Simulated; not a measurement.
# Ni2Te2, a composed functional: a self-consistent calculation at fixed positions

Program: an electronic-structure code (development build), plane waves with its own PAW datasets. The cell is a known structure type with other elements put in, then strained and with its atoms displaced. It was generated, and needn't be a real material.

## Input

Lengths are in Å, energies in eV and positions fractional. Keys for the starting density, mixing and convergence are left out.

```yaml
crystal:
  lattice:
    - [3.868346, -0.004376, 0.011551]
    - [-1.937962, 3.35823, -0.023353]
    - [0.017178, -0.030184, 5.481262]
  atoms:
    - { symbol: Ni, position: [0.012732, 0.036132, 0.002283] }
    - { symbol: Ni, position: [0.01997, 0.935412, 0.480293] }
    - { symbol: Te, position: [0.304891, 0.600249, 0.219062] }
    - { symbol: Te, position: [0.675327, 0.35176, 0.722056] }
kpoints:
  mp_grid: { grid: [4, 4, 2], shift: [0, 0, 0] }
magnetization:
  spin_polarized: false
scf:
  occupations: { method: methfessel_paxton, width: 0.0328 }
hamiltonian:
  pseudopotentials: { kind: paw }
  xc: { preset: r2scan0, exx: 0.124 }
basis:
  ecutwfc: 500
```

## Result

The hybrid ran on the mesh above. Its free energy and density were then corrected to a 5×5×4 mesh, by adding the change that an r2SCAN run showed between the two meshes.

- Free energy: -25677.0107 eV per cell, -6419.2527 eV per atom (its zero depends on the PAW datasets)
- Valence electrons: 68
- k-points at the start of the run: 20
- Spin: not polarised

Electrons near each atom are the smooth valence density's integral over a sphere (radii in Å: Ni 1.38, Te 1.40). The spheres may overlap, only waves up to 11 Å⁻¹ are summed, and the values aren't ionic charges.

| Atom | Electrons |
|---|---|
| Ni 1 | 17.99 |
| Ni 2 | 17.90 |
| Te 3 | 14.32 |
| Te 4 | 14.22 |

Long-wave Fourier components of the smooth valence density, as its integral over the cell times exp(-iG·r), in electrons:

| h k l | d, Å | Re | Im |
|---|---|---|---|
| 0 0 1 | 5.481 | 0.37 | -2.22 |
| 0 1 0 | 3.356 | 12.8 | 0.23 |
| 1 -1 0 | 3.355 | 19.1 | -4.52 |
| 1 0 0 | 3.348 | 20.5 | -3.46 |
| 0 1 -1 | 2.876 | -12.6 | -6.19 |
| 1 -1 1 | 2.875 | 17.6 | 8.74 |
| 1 0 -1 | 2.857 | 16.7 | 0.42 |
| 1 0 1 | 2.857 | -16.1 | -5.30 |
| 0 1 1 | 2.848 | 13.2 | -5.94 |
| 1 -1 -1 | 2.848 | -13.5 | 14.9 |
| 0 0 2 | 2.740 | 9.71 | -3.45 |
| 0 1 -2 | 2.134 | 30.6 | -2.39 |
| 1 -1 2 | 2.134 | 26.4 | -0.48 |
| 1 0 -2 | 2.121 | 26.4 | -6.19 |

This state isn't known to be the ground state.
